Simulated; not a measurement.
# K2NaGaCl6, a composed functional: a self-consistent calculation at fixed positions

Program: an electronic-structure code (development build), plane waves with its own PAW datasets. The cell is a known structure type with other elements put in, at an estimated volume. It was generated, and needn't be a real material.

## Input

Lengths are in Å, energies in eV and positions fractional. Keys for the starting density, mixing and convergence are left out.

```yaml
crystal:
  lattice:
    - [0.0, 4.676651, 4.676651]
    - [4.676651, 0.0, 4.676651]
    - [4.676651, 4.676651, 0.0]
  atoms:
    - { symbol: K, position: [0.25, 0.25, 0.25] }
    - { symbol: K, position: [0.75, 0.75, 0.75] }
    - { symbol: Na, position: [0.5, 0.5, 0.5] }
    - { symbol: Ga, position: [0.0, 0.0, 0.0] }
    - { symbol: Cl, position: [0.7775, 0.2225, 0.2225] }
    - { symbol: Cl, position: [0.2225, 0.7775, 0.2225] }
    - { symbol: Cl, position: [0.2225, 0.7775, 0.7775] }
    - { symbol: Cl, position: [0.7775, 0.2225, 0.7775] }
    - { symbol: Cl, position: [0.2225, 0.2225, 0.7775] }
    - { symbol: Cl, position: [0.7775, 0.7775, 0.2225] }
kpoints:
  mp_grid: { grid: [2, 2, 2], shift: [0, 0, 0] }
magnetization:
  spin_polarized: false
scf:
  occupations: { method: fermi_dirac, width: 0.0832 }
hamiltonian:
  pseudopotentials: { kind: paw }
  xc:
    exchange: pbe
    correlation: pbe
    exx: { coeff: 0.14, omega: 0.194 }
basis:
  ecutwfc: 420
```

## Result

The hybrid ran on the mesh above. Its free energy and density were then corrected to a 4×4×4 mesh, by adding the change that a PBE run showed between the two meshes.

- Free energy: -14837.3877 eV per cell, -1483.7388 eV per atom (its zero depends on the PAW datasets)
- Valence electrons: 82
- k-points at the start of the run: 3
- Spin: not polarised

Electrons near each atom are the smooth valence density's integral over a sphere (radii in Å: K 1.40, Na 1.40, Ga 1.40, Cl 1.28). The spheres may overlap, only waves up to 11 Å⁻¹ are summed, and the values aren't ionic charges.

| Atom | Electrons |
|---|---|
| K 1 | 7.81 |
| K 2 | 7.81 |
| Na 3 | 8.45 |
| Ga 4 | 13.94 |
| Cl 5 | 6.46 |
| Cl 6 | 6.46 |
| Cl 7 | 6.46 |
| Cl 8 | 6.46 |
| Cl 9 | 6.46 |
| Cl 10 | 6.46 |

Long-wave Fourier components of the smooth valence density, as its integral over the cell times exp(-iG·r), in electrons:

| h k l | d, Å | Re | Im |
|---|---|---|---|
| 0 0 1 | 5.400 | 9.21 | 0.00 |
| 0 1 0 | 5.400 | 9.21 | 0.00 |
| 1 0 0 | 5.400 | 9.21 | 0.00 |
| 1 1 1 | 5.400 | 9.21 | 0.00 |
| 0 1 1 | 4.677 | 16.2 | 0.00 |
| 1 0 1 | 4.677 | 16.2 | 0.00 |
| 1 1 0 | 4.677 | 16.2 | 0.00 |
| 0 1 -1 | 3.307 | 20.1 | 0.00 |
| 1 0 -1 | 3.307 | 20.1 | 0.00 |
| 1 1 2 | 3.307 | 20.1 | 0.00 |
| 1 2 1 | 3.307 | 20.1 | 0.00 |
| 1 -1 0 | 3.307 | 20.1 | 0.00 |
| 2 1 1 | 3.307 | 20.1 | 0.00 |
| 1 1 -1 | 2.820 | 1.26 | 0.00 |

This state isn't known to be the ground state.
